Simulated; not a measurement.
# Lu4Si4Mn4, PBE: a self-consistent calculation at fixed positions

Program: an electronic-structure code (development build), plane waves with its own PAW datasets. The cell is a slab in vacuum. It was generated, and needn't be a real material.

## Input

Lengths are in Å, energies in eV and positions fractional. Keys for the starting density, mixing and convergence are left out.

```yaml
crystal:
  lattice:
    - [8.1923, 0.0, 0.0]
    - [0.15559, 6.98054, 0.0]
    - [0.0, 0.0, 15.601226]
  atoms:
    - { symbol: Lu, position: [0.647318, 0.02439, 0.196404] }
    - { symbol: Lu, position: [0.183702, 0.45477, 0.056782] }
    - { symbol: Lu, position: [0.810666, 0.562108, 0.202944] }
    - { symbol: Lu, position: [0.344223, 0.934147, 0.058709] }
    - { symbol: Si, position: [0.373267, 0.2481, 0.184573] }
    - { symbol: Si, position: [0.917695, 0.240806, 0.064498] }
    - { symbol: Si, position: [0.120024, 0.81483, 0.212384] }
    - { symbol: Si, position: [0.642579, 0.746292, 0.074173] }
    - { symbol: Mn, position: [0.04333, 0.140771, 0.195507] }
    - { symbol: Mn, position: [0.524412, 0.375729, 0.074907] }
    - { symbol: Mn, position: [0.437501, 0.641003, 0.203154] }
    - { symbol: Mn, position: [0.957993, 0.845697, 0.082188] }
kpoints:
  mp_grid: { grid: [3, 3, 1], shift: [0.5, 0.0, 0.0] }
magnetization:
  spin_polarized: false
scf:
  occupations: { method: fermi_dirac, width: 0.0494 }
  lower_state_search: "off"
hamiltonian:
  pseudopotentials: { kind: paw }
  xc: pbe
basis:
  ecutwfc: 420
```

## Result

- Free energy: -77055.8625 eV per cell, -6421.3219 eV per atom (its zero depends on the PAW datasets)
- Energy extrapolated to zero smearing: -77055.7577 eV per cell
- Valence electrons: 176
- k-points at the start of the run: 5
- Spin: not polarised

Electrons near each atom are the smooth valence density's integral over a sphere (radii in Å: Lu 1.40, Si 1.40, Mn 1.40). The spheres may overlap, only waves up to 11 Å⁻¹ are summed, and the values aren't ionic charges.

| Atom | Electrons |
|---|---|
| Lu 1 | 22.81 |
| Lu 2 | 22.80 |
| Lu 3 | 22.74 |
| Lu 4 | 22.75 |
| Si 5 | 3.31 |
| Si 6 | 3.13 |
| Si 7 | 3.17 |
| Si 8 | 3.27 |
| Mn 9 | 14.29 |
| Mn 10 | 14.23 |
| Mn 11 | 14.06 |
| Mn 12 | 14.21 |

Long-wave Fourier components of the smooth valence density, as the integral over the cell of the density times exp(-iG·r), in electrons:

| h k l | d, Å | Re | Im |
|---|---|---|---|
| 0 0 1 | 15.601 | 106 | -117 |
| 1 0 0 | 8.190 | -7.78 | -4.18 |
| 0 0 2 | 7.801 | -10.8 | -108 |
| 1 0 1 | 7.252 | 10.2 | -15.3 |
| 1 0 -1 | 7.252 | -19.6 | -25.6 |
| 0 1 0 | 6.981 | -0.10 | 9.44 |
| 0 1 1 | 6.372 | 6.62 | 2.42 |
| 0 1 -1 | 6.372 | -8.43 | 5.57 |
| 1 0 2 | 5.649 | -2.65 | -38.9 |
| 1 0 -2 | 5.649 | 3.66 | -48.2 |
| 1 1 0 | 5.372 | -11.1 | -0.37 |
| 1 -1 0 | 5.255 | -1.72 | 4.03 |
| 0 1 2 | 5.202 | 1.53 | -5.47 |
| 0 1 -2 | 5.202 | -8.18 | -1.56 |

This state isn't known to be the ground state. Spin polarisation was switched off, and a magnetic state may lie much lower.
